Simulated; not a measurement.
# KBrO3, PBE: a self-consistent calculation at fixed positions

Program: an electronic-structure code (development build), plane waves with its own PAW datasets. The cell is strained, with displaced atoms. It was generated, and needn't be a real material.

## Input

Lengths are in Å, energies in eV and positions fractional. Keys for the starting density, mixing and convergence are left out.

```yaml
crystal:
  lattice:
    - [3.039737, 1.728613, 2.677525]
    - [-3.08036, 1.732547, 2.719887]
    - [-0.016904, -3.502455, 2.725035]
  atoms:
    - { symbol: K, position: [0.974735, 0.012779, 0.013335] }
    - { symbol: Br, position: [0.482978, 0.475109, 0.513668] }
    - { symbol: O, position: [0.516499, 0.127257, 0.524049] }
    - { symbol: O, position: [0.520808, 0.55417, 0.129726] }
    - { symbol: O, position: [0.117532, 0.543821, 0.574817] }
kpoints:
  mp_grid: { grid: [4, 4, 4], shift: [0.5, 0.5, 0.5] }
magnetization:
  spin_polarized: false
scf:
  occupations: { method: fermi_dirac }
  lower_state_search: "off"
hamiltonian:
  pseudopotentials: { kind: paw }
  xc: pbe
basis:
  ecutwfc: 420
```

## Result

- Free energy: -6018.4484 eV per cell, -1203.6897 eV per atom (its zero depends on the PAW datasets)
- Energy extrapolated to zero smearing: -6018.4484 eV per cell
- Valence electrons: 34
- k-points at the start of the run: 32
- Spin: not polarised

Electrons near each atom are the smooth valence density's integral over a sphere (radii in Å: K 1.40, Br 1.40, O 0.95). The spheres may overlap, only waves up to 11 Å⁻¹ are summed, and the values aren't ionic charges.

| Atom | Electrons |
|---|---|
| K 1 | 7.80 |
| Br 2 | 8.66 |
| O 3 | 5.88 |
| O 4 | 5.69 |
| O 5 | 5.77 |

Long-wave Fourier components of the smooth valence density, as the integral over the cell of the density times exp(-iG·r), in electrons:

| h k l | d, Å | Re | Im |
|---|---|---|---|
| 0 1 0 | 4.444 | -4.03 | -1.70 |
| 0 0 1 | 4.419 | -3.88 | -0.85 |
| 1 0 0 | 4.392 | -4.25 | -1.71 |
| 0 1 1 | 3.246 | 6.96 | 4.22 |
| 1 0 1 | 3.209 | 8.22 | 7.40 |
| 1 1 0 | 3.192 | 6.77 | 6.56 |
| 1 -1 0 | 3.060 | 4.40 | 1.14 |
| 0 1 -1 | 3.033 | 4.32 | 2.17 |
| 1 0 -1 | 3.029 | 4.04 | 0.24 |
| 1 1 1 | 2.707 | 6.17 | -12.0 |
| 1 -1 -1 | 2.523 | 10.8 | 7.57 |
| 1 -1 1 | 2.508 | 11.3 | -2.39 |
| 1 1 -1 | 2.483 | 12.3 | -3.20 |
| 0 2 0 | 2.222 | 10.1 | -7.76 |

This state isn't known to be the ground state.
